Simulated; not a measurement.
# Hg2In4S8, PBE: a self-consistent calculation at fixed positions

Program: an electronic-structure code (development build), plane waves with its own PAW datasets. The cell is a slab in vacuum. It was generated, and needn't be a real material.

## Input

Lengths are in Å, energies in eV and positions fractional. Keys for the starting density, mixing and convergence are left out.

```yaml
crystal:
  lattice:
    - [7.658995, 0.0, 0.0]
    - [3.771882, 6.694686, 0.0]
    - [0.0, 0.0, 22.13338932]
  atoms:
    - { symbol: Hg, position: [0.167343, 0.178785, 0.4976951] }
    - { symbol: Hg, position: [0.502071, 0.472833, 0.56312756] }
    - { symbol: In, position: [0.673525, 0.653134, 0.38429156] }
    - { symbol: In, position: [0.630492, 0.183095, 0.38647589] }
    - { symbol: In, position: [0.172458, 0.657513, 0.39214694] }
    - { symbol: In, position: [0.833705, 0.834955, 0.53100206] }
    - { symbol: S, position: [0.705369, 0.67425, 0.61282079] }
    - { symbol: S, position: [0.962882, 0.536845, 0.44977129] }
    - { symbol: S, position: [0.137962, 0.660529, 0.60267824] }
    - { symbol: S, position: [0.16727, 0.164079, 0.61570844] }
    - { symbol: S, position: [0.692569, 0.096427, 0.60462974] }
    - { symbol: S, position: [0.964029, 0.969375, 0.44898109] }
    - { symbol: S, position: [0.504819, 0.480072, 0.44811862] }
    - { symbol: S, position: [0.547892, 0.962178, 0.45555701] }
kpoints:
  mp_grid: { grid: [3, 3, 1], shift: [0.0, 0.0, 0.0] }
magnetization:
  spin_polarized: false
scf:
  occupations: { method: fermi_dirac }
hamiltonian:
  pseudopotentials: { kind: paw }
  xc: pbe
basis:
  ecutwfc: 420
efield:
  axis: 3
  dipole_correction: true
```

## Result

- Free energy: -57230.8152 eV per cell, -4087.9154 eV per atom (its zero depends on the PAW datasets)
- Energy extrapolated to zero smearing: -57230.5394 eV per cell
- Valence electrons: 140
- k-points at the start of the run: 5
- Spin: not polarised

Electrons near each atom are the smooth valence density's integral over a sphere (radii in Å: Hg 1.40, In 1.40, S 1.32). The spheres may overlap, only waves up to 11 Å⁻¹ are summed, and the values aren't ionic charges.

| Atom | Electrons |
|---|---|
| Hg 1 | 18.44 |
| Hg 2 | 18.47 |
| In 3 | 11.44 |
| In 4 | 11.44 |
| In 5 | 11.43 |
| In 6 | 11.57 |
| S 7 | 4.91 |
| S 8 | 5.37 |
| S 9 | 5.01 |
| S 10 | 4.82 |
| S 11 | 5.07 |
| S 12 | 5.33 |
| S 13 | 5.39 |
| S 14 | 5.32 |

Long-wave Fourier components of the smooth valence density, as its integral over the cell times exp(-iG·r), in electrons:

| h k l | d, Å | Re | Im |
|---|---|---|---|
| 0 0 1 | 22.133 | -121 | -7.26 |
| 0 0 2 | 11.067 | 72.7 | 9.66 |
| 0 0 3 | 7.378 | -19.4 | -5.49 |
| 0 1 0 | 6.695 | -10.5 | 3.25 |
| 1 0 0 | 6.673 | -8.43 | 8.15 |
| 1 1 0 | 6.623 | 2.66 | 12.9 |
| 0 1 1 | 6.408 | 11.9 | -0.23 |
| 0 1 -1 | 6.408 | 3.32 | -1.64 |
| 1 0 1 | 6.389 | 9.64 | -4.18 |
| 1 0 -1 | 6.389 | 1.71 | -5.82 |
| 1 1 1 | 6.345 | 1.90 | -9.35 |
| 1 1 -1 | 6.345 | -4.62 | -10.6 |
| 0 1 2 | 5.728 | -6.30 | -4.10 |
| 0 1 -2 | 5.728 | 5.80 | -5.47 |

This state isn't known to be the ground state.
